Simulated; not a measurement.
# Ce2Ni4, r2SCAN: a self-consistent calculation at fixed positions

Program: an electronic-structure code (development build), plane waves with its own PAW datasets. The cell is a known structure type with other elements put in, at an estimated volume. It was generated, and needn't be a real material.

## Input

Lengths are in Å, energies in eV and positions fractional. Keys for the starting density, mixing and convergence are left out.

```yaml
crystal:
  lattice:
    - [0.0, 3.598383, 3.598383]
    - [3.598383, 0.0, 3.598383]
    - [3.598383, 3.598383, 0.0]
  atoms:
    - { symbol: Ce, position: [0.0, 0.0, 0.0] }
    - { symbol: Ce, position: [0.25, 0.25, 0.25] }
    - { symbol: Ni, position: [0.625, 0.625, 0.625] }
    - { symbol: Ni, position: [0.125, 0.625, 0.625] }
    - { symbol: Ni, position: [0.625, 0.625, 0.125] }
    - { symbol: Ni, position: [0.625, 0.125, 0.625] }
kpoints:
  mp_grid: { grid: [4, 4, 4], shift: [0.0, 0.0, 0.0] }
magnetization:
  spin_polarized: false
scf:
  occupations: { method: gaussian, width: 0.029 }
  lower_state_search: standard
hamiltonian:
  pseudopotentials: { kind: paw }
  xc: r2scan
basis:
  ecutwfc: 500
```

## Result

- Free energy: -36562.3419 eV per cell, -6093.7236 eV per atom (its zero depends on the PAW datasets)
- Energy extrapolated to zero smearing: -36562.3363 eV per cell
- Valence electrons: 96
- k-points at the start of the run: 8
- Spin: not polarised

Electrons near each atom are the smooth valence density's integral over a sphere (radii in Å: Ce 1.40, Ni 1.38). The spheres may overlap, only waves up to 11 Å⁻¹ are summed, and the values aren't ionic charges.

| Atom | Electrons |
|---|---|
| Ce 1 | 9.52 |
| Ce 2 | 9.52 |
| Ni 3 | 17.81 |
| Ni 4 | 17.81 |
| Ni 5 | 17.81 |
| Ni 6 | 17.81 |

Long-wave Fourier components of the smooth valence density, as its integral over the cell times exp(-iG·r), in electrons:

| h k l | d, Å | Re | Im |
|---|---|---|---|
| 0 0 1 | 4.155 | -14.8 | 14.8 |
| 0 1 0 | 4.155 | -14.8 | 14.8 |
| 1 0 0 | 4.155 | -14.8 | 14.8 |
| 1 1 1 | 4.155 | -14.8 | -14.8 |
| 1 2 1 | 2.544 | 6.38 | 0.00 |
| 2 1 1 | 2.544 | 6.38 | 0.00 |
| 0 1 -1 | 2.544 | 6.38 | 0.00 |
| 1 0 -1 | 2.544 | 6.38 | 0.00 |
| 1 1 2 | 2.544 | 6.38 | 0.00 |
| 1 -1 0 | 2.544 | 6.38 | 0.00 |
| 0 1 2 | 2.170 | 17.8 | 17.8 |
| 0 2 1 | 2.170 | 17.8 | 17.8 |
| 1 0 2 | 2.170 | 17.8 | 17.8 |
| 1 1 -1 | 2.170 | 17.8 | -17.8 |

This state isn't known to be the ground state.
